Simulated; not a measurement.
# Rh8, PBE: a self-consistent calculation at fixed positions

Program: an electronic-structure code (development build), plane waves with its own PAW datasets. The cell is disordered. It was generated, and needn't be a real material.

## Input

Lengths are in Å, energies in eV and positions fractional. Keys for the starting density, mixing and convergence are left out.

```yaml
crystal:
  lattice:
    - [4.148673, 0.15395, 0.318653]
    - [-0.87033, 5.627825, 0.247354]
    - [-0.312014, 0.016096, 4.677795]
  atoms:
    - { symbol: Rh, position: [0.358635, 0.556692, 0.782167] }
    - { symbol: Rh, position: [0.370996, 0.675462, 0.278501] }
    - { symbol: Rh, position: [0.289648, 0.25648, 0.173286] }
    - { symbol: Rh, position: [0.757017, 0.03843, 0.146903] }
    - { symbol: Rh, position: [0.868326, 0.838642, 0.598015] }
    - { symbol: Rh, position: [0.861714, 0.596431, 0.040861] }
    - { symbol: Rh, position: [0.818627, 0.358814, 0.624699] }
    - { symbol: Rh, position: [0.392222, 0.014429, 0.748291] }
kpoints:
  mp_grid: { grid: [4, 3, 4], shift: [0.0, 0.0, 0.5] }
magnetization:
  spin_polarized: false
scf:
  occupations: { method: methfessel_paxton, width: 0.0746 }
  lower_state_search: "off"
hamiltonian:
  pseudopotentials: { kind: paw }
  xc: pbe
basis:
  ecutwfc: 420
```

## Result

- Free energy: -51217.6282 eV per cell, -6402.2035 eV per atom (its zero depends on the PAW datasets)
- Energy extrapolated to zero smearing: -51217.6287 eV per cell
- Valence electrons: 136
- k-points at the start of the run: 24
- Spin: not polarised

Electrons near each atom are the smooth valence density's integral over a sphere (radii in Å: Rh 1.40). The spheres may overlap, only waves up to 11 Å⁻¹ are summed, and the values aren't ionic charges.

| Atom | Electrons |
|---|---|
| Rh 1 | 17.00 |
| Rh 2 | 16.81 |
| Rh 3 | 16.56 |
| Rh 4 | 16.64 |
| Rh 5 | 16.71 |
| Rh 6 | 16.89 |
| Rh 7 | 16.42 |
| Rh 8 | 16.58 |

Long-wave Fourier components of the smooth valence density, as its integral over the cell times exp(-iG·r), in electrons:

| h k l | d, Å | Re | Im |
|---|---|---|---|
| 0 1 0 | 5.654 | -5.70 | 8.17 |
| 0 0 1 | 4.680 | 7.23 | 4.74 |
| 1 0 0 | 4.137 | -7.37 | 4.11 |
| 0 1 1 | 3.713 | -7.13 | -5.38 |
| 1 -1 0 | 3.535 | -0.41 | 6.44 |
| 0 1 -1 | 3.506 | -1.00 | -1.67 |
| 1 1 0 | 3.172 | -5.40 | 8.00 |
| 1 0 1 | 3.126 | -6.29 | -4.26 |
| 1 0 -1 | 3.074 | -0.44 | -3.95 |
| 1 -1 -1 | 2.851 | -10.9 | 7.84 |
| 0 2 0 | 2.827 | 7.55 | -10.9 |
| 1 -1 1 | 2.791 | 15.8 | -9.89 |
| 1 1 1 | 2.683 | -4.66 | 5.37 |
| 1 1 -1 | 2.572 | -19.3 | 3.46 |

This state isn't known to be the ground state.
